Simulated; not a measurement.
# Mo2ZnN2, RPBE: a self-consistent calculation at fixed positions

Program: an electronic-structure code (development build), plane waves with its own PAW datasets. The cell is a known structure type with other elements put in, at an estimated volume. It was generated, and needn't be a real material.

## Input

Lengths are in Å, energies in eV and positions fractional. Keys for the starting density, mixing and convergence are left out.

```yaml
crystal:
  lattice:
    - [0.0, 3.395181, 0.0]
    - [3.395181, 0.0, 0.0]
    - [1.69759, 1.69759, -5.693407]
  atoms:
    - { symbol: Mo, position: [0.3409, 0.3409, 0.3182] }
    - { symbol: Mo, position: [0.6591, 0.6591, 0.6818] }
    - { symbol: Zn, position: [0.0, 0.0, 0.0] }
    - { symbol: "N", position: [0.1449, 0.1449, 0.7102] }
    - { symbol: "N", position: [0.8551, 0.8551, 0.2898] }
kpoints:
  mp_grid: { grid: [6, 6, 3], shift: [0.5, 0.5, 0.5] }
magnetization:
  spin_polarized: false
scf:
  occupations: { method: methfessel_paxton, width: 0.0386 }
  lower_state_search: "off"
hamiltonian:
  pseudopotentials: { kind: paw }
  xc: rpbe
basis:
  ecutwfc: 420
```

## Result

- Free energy: -14017.0371 eV per cell, -2803.4074 eV per atom (its zero depends on the PAW datasets)
- Energy extrapolated to zero smearing: -14017.0372 eV per cell
- Valence electrons: 50
- k-points at the start of the run: 33
- Spin: not polarised

Electrons near each atom are the smooth valence density's integral over a sphere (radii in Å: Mo 1.40, Zn 1.40, N 1.02). The spheres may overlap, only waves up to 11 Å⁻¹ are summed, and the values aren't ionic charges.

| Atom | Electrons |
|---|---|
| Mo 1 | 12.37 |
| Mo 2 | 12.37 |
| Zn 3 | 13.01 |
| N 4 | 5.00 |
| N 5 | 5.00 |

Long-wave Fourier components of the smooth valence density, as its integral over the cell times exp(-iG·r), in electrons:

| h k l | d, Å | Re | Im |
|---|---|---|---|
| 0 0 1 | 5.693 | -1.19 | 0.00 |
| 1 0 0 | 3.254 | 4.13 | 0.00 |
| 0 1 0 | 3.254 | 4.13 | 0.00 |
| 0 1 1 | 3.254 | 4.13 | 0.00 |
| 1 0 1 | 3.254 | 4.13 | 0.00 |
| 0 0 2 | 2.847 | -6.82 | 0.00 |
| 0 1 -1 | 2.530 | 14.7 | 0.00 |
| 1 0 -1 | 2.530 | 14.7 | 0.00 |
| 0 1 2 | 2.530 | 14.7 | 0.00 |
| 1 0 2 | 2.530 | 14.7 | 0.00 |
| 1 -1 0 | 2.401 | 24.5 | 0.00 |
| 1 1 1 | 2.401 | 24.5 | 0.00 |
| 1 1 0 | 2.212 | 1.38 | 0.00 |
| 1 1 2 | 2.212 | 1.38 | 0.00 |

This state isn't known to be the ground state.
